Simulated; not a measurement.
# O4Pa4, r2SCAN: a self-consistent calculation at fixed positions

Program: an electronic-structure code (development build), plane waves with its own PAW datasets. The cell is strained, with displaced atoms. It was generated, and needn't be a real material.

## Input

Lengths are in Å, energies in eV and positions fractional. Keys for the starting density, mixing and convergence are left out.

```yaml
crystal:
  lattice:
    - [-2.519904, 2.48697, 4.839735]
    - [2.60712, -2.594854, 4.937285]
    - [2.498589, 2.475989, -0.005167]
  atoms:
    - { symbol: O, position: [0.247327, 0.24702, 0.991674] }
    - { symbol: O, position: [0.247927, 0.75081, 0.498394] }
    - { symbol: O, position: [0.75185, 0.252299, 0.50709] }
    - { symbol: O, position: [0.754529, 0.744632, 0.993351] }
    - { symbol: Pa, position: [0.000249, 0.000942, 0.013391] }
    - { symbol: Pa, position: [0.012322, 0.489517, 0.496432] }
    - { symbol: Pa, position: [0.497037, 0.009034, 0.513138] }
    - { symbol: Pa, position: [0.503557, 0.504381, 0.993641] }
kpoints:
  mp_grid: { grid: [3, 3, 5], shift: [0.0, 0.5, 0.5] }
magnetization:
  spin_polarized: false
scf:
  occupations: { method: fermi_dirac, width: 0.0796 }
  lower_state_search: "off"
hamiltonian:
  pseudopotentials: { kind: paw }
  xc: r2scan
basis:
  ecutwfc: 500
```

## Result

- Free energy: -56914.6235 eV per cell, -7114.3279 eV per atom (its zero depends on the PAW datasets)
- Energy extrapolated to zero smearing: -56914.4827 eV per cell
- Valence electrons: 76
- k-points at the start of the run: 23
- Spin: not polarised

Electrons near each atom are the smooth valence density's integral over a sphere (radii in Å: O 0.95, Pa 1.40). The spheres may overlap, only waves up to 11 Å⁻¹ are summed, and the values aren't ionic charges.

| Atom | Electrons |
|---|---|
| O 1 | 5.76 |
| O 2 | 5.73 |
| O 3 | 5.74 |
| O 4 | 5.72 |
| Pa 5 | 9.85 |
| Pa 6 | 9.86 |
| Pa 7 | 9.85 |
| Pa 8 | 9.84 |

Long-wave Fourier components of the smooth valence density, as the integral over the cell of the density times exp(-iG·r), in electrons:

| h k l | d, Å | Re | Im |
|---|---|---|---|
| 0 1 0 | 5.884 | -0.12 | -1.00 |
| 1 0 0 | 5.730 | 0.35 | -0.73 |
| 1 1 0 | 4.887 | 0.00 | -0.37 |
| 1 -1 0 | 3.608 | 0.08 | 0.09 |
| 0 0 1 | 3.517 | -0.02 | 0.71 |
| 0 1 1 | 3.026 | 0.28 | 0.61 |
| 0 1 -1 | 3.012 | -0.30 | 0.80 |
| 1 0 -1 | 3.010 | 0.28 | 1.68 |
| 1 2 0 | 3.001 | -0.21 | 1.00 |
| 1 0 1 | 2.986 | -0.13 | -0.50 |
| 0 2 0 | 2.942 | 0.71 | -0.51 |
| 2 1 0 | 2.939 | -0.05 | 0.58 |
| 2 0 0 | 2.865 | 0.02 | -0.62 |
| 1 1 -1 | 2.859 | 0.00 | 0.15 |

This state isn't known to be the ground state.
